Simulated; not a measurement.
# BiRbP6, r2SCAN: a self-consistent calculation at fixed positions

Program: an electronic-structure code (development build), plane waves with its own PAW datasets. The cell is a known structure type with other elements put in, then strained and with its atoms displaced. It was generated, and needn't be a real material.

## Input

Lengths are in Å, energies in eV and positions fractional. Keys for the starting density, mixing and convergence are left out.

```yaml
crystal:
  lattice:
    - [4.198621, 2.393439, 2.855248]
    - [-4.185186, 2.416132, 2.816334]
    - [0.026371, -4.817743, 2.842699]
  atoms:
    - { symbol: Bi, position: [0.990221, 0.009526, 0.014558] }
    - { symbol: Rb, position: [0.513241, 0.49872, 0.492963] }
    - { symbol: P, position: [0.724935, 0.798945, 0.104086] }
    - { symbol: P, position: [0.081134, 0.710308, 0.792091] }
    - { symbol: P, position: [0.795253, 0.108963, 0.709164] }
    - { symbol: P, position: [0.293483, 0.204929, 0.890019] }
    - { symbol: P, position: [0.903889, 0.289746, 0.211374] }
    - { symbol: P, position: [0.210947, 0.883985, 0.285633] }
kpoints:
  mp_grid: { grid: [3, 3, 3], shift: [0.0, 0.5, 0.0] }
magnetization:
  spin_polarized: false
scf:
  occupations: { method: gaussian, width: 0.1252 }
  lower_state_search: "off"
hamiltonian:
  pseudopotentials: { kind: paw }
  xc: r2scan
basis:
  ecutwfc: 500
```

## Result

- Free energy: -20215.6343 eV per cell, -2526.9543 eV per atom (its zero depends on the PAW datasets)
- Energy extrapolated to zero smearing: -20215.6147 eV per cell
- Valence electrons: 54
- k-points at the start of the run: 14
- Spin: not polarised

Electrons near each atom are the smooth valence density's integral over a sphere (radii in Å: Bi 1.40, Rb 1.40, P 1.39). The spheres may overlap, only waves up to 11 Å⁻¹ are summed, and the values aren't ionic charges.

| Atom | Electrons |
|---|---|
| Bi 1 | 15.29 |
| Rb 2 | 7.52 |
| P 3 | 5.26 |
| P 4 | 4.68 |
| P 5 | 4.72 |
| P 6 | 4.63 |
| P 7 | 5.21 |
| P 8 | 4.72 |

Long-wave Fourier components of the smooth valence density, as its integral over the cell times exp(-iG·r), in electrons:

| h k l | d, Å | Re | Im |
|---|---|---|---|
| 1 0 0 | 5.532 | 11.8 | 1.69 |
| 0 0 1 | 5.513 | 11.0 | -1.39 |
| 0 1 0 | 5.503 | 11.1 | -0.70 |
| 1 -1 0 | 4.192 | 14.4 | 0.42 |
| 0 1 -1 | 4.185 | 14.4 | 0.21 |
| 1 0 -1 | 4.166 | 14.7 | 0.94 |
| 1 0 1 | 3.688 | 15.3 | -0.44 |
| 1 1 0 | 3.664 | 15.1 | 0.01 |
| 0 1 1 | 3.658 | 15.7 | -0.93 |
| 1 -1 1 | 3.353 | 6.80 | 0.57 |
| 1 1 -1 | 3.322 | 5.99 | 1.92 |
| 1 -1 -1 | 3.321 | 5.75 | 1.86 |
| 1 1 1 | 2.838 | -3.25 | -0.56 |
| 2 0 0 | 2.766 | 6.80 | 0.80 |

This state isn't known to be the ground state.
